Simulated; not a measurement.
# Ag4Y2In2, PBE: a self-consistent calculation at fixed positions

Program: an electronic-structure code (development build), plane waves with its own PAW datasets. The cell is strained, with displaced atoms. It was generated, and needn't be a real material.

## Input

Lengths are in Å, energies in eV and positions fractional. Keys for the starting density, mixing and convergence are left out.

```yaml
crystal:
  lattice:
    - [-3.445873, 0.012984, 3.4604]
    - [3.441621, -0.005891, 3.456148]
    - [-0.018875, 6.876767, 0.007093]
  atoms:
    - { symbol: Ag, position: [0.981866, 0.470861, 0.261119] }
    - { symbol: Ag, position: [0.506381, 0.91799, 0.7521] }
    - { symbol: Ag, position: [0.035802, 0.531826, 0.737967] }
    - { symbol: Ag, position: [0.451615, 0.00042, 0.258155] }
    - { symbol: "Y", position: [0.939925, 0.960049, 0.497584] }
    - { symbol: "Y", position: [0.553032, 0.485372, 0.993384] }
    - { symbol: In, position: [0.011561, 0.95605, 0.998292] }
    - { symbol: In, position: [0.496866, 0.450421, 0.477351] }
kpoints:
  mp_grid: { grid: [4, 4, 3], shift: [0.5, 0.5, 0.5] }
magnetization:
  spin_polarized: false
scf:
  occupations: { method: fermi_dirac }
  lower_state_search: "off"
hamiltonian:
  pseudopotentials: { kind: paw }
  xc: pbe
basis:
  ecutwfc: 420
```

## Result

- Free energy: -49257.2331 eV per cell, -6157.1541 eV per atom (its zero depends on the PAW datasets)
- Energy extrapolated to zero smearing: -49257.1831 eV per cell
- Valence electrons: 124
- k-points at the start of the run: 24
- Spin: not polarised

Electrons near each atom are the smooth valence density's integral over a sphere (radii in Å: Ag 1.40, Y 1.40, In 1.40). The spheres may overlap, only waves up to 11 Å⁻¹ are summed, and the values aren't ionic charges.

| Atom | Electrons |
|---|---|
| Ag 1 | 18.20 |
| Ag 2 | 18.20 |
| Ag 3 | 18.20 |
| Ag 4 | 18.20 |
| Y 5 | 8.99 |
| Y 6 | 8.94 |
| In 7 | 11.53 |
| In 8 | 11.57 |

Long-wave Fourier components of the smooth valence density, as the integral over the cell of the density times exp(-iG·r), in electrons:

| h k l | d, Å | Re | Im |
|---|---|---|---|
| 0 0 1 | 6.877 | -3.09 | -1.25 |
| 1 0 0 | 4.883 | 0.10 | -1.30 |
| 0 1 0 | 4.877 | -1.60 | 9.07 |
| 1 0 1 | 3.992 | 3.91 | -0.34 |
| 0 1 -1 | 3.983 | 19.2 | 3.99 |
| 0 1 1 | 3.974 | -7.64 | 2.19 |
| 1 0 -1 | 3.972 | 4.16 | -0.49 |
| 1 1 0 | 3.458 | -24.3 | -2.19 |
| 1 -1 0 | 3.444 | -25.0 | -2.66 |
| 0 0 2 | 3.438 | -26.3 | 4.87 |
| 1 1 1 | 3.092 | -3.14 | -4.83 |
| 1 1 -1 | 3.087 | 9.97 | -6.03 |
| 1 -1 1 | 3.086 | -8.47 | -2.65 |
| 1 -1 -1 | 3.072 | 12.1 | -3.55 |

This state isn't known to be the ground state.
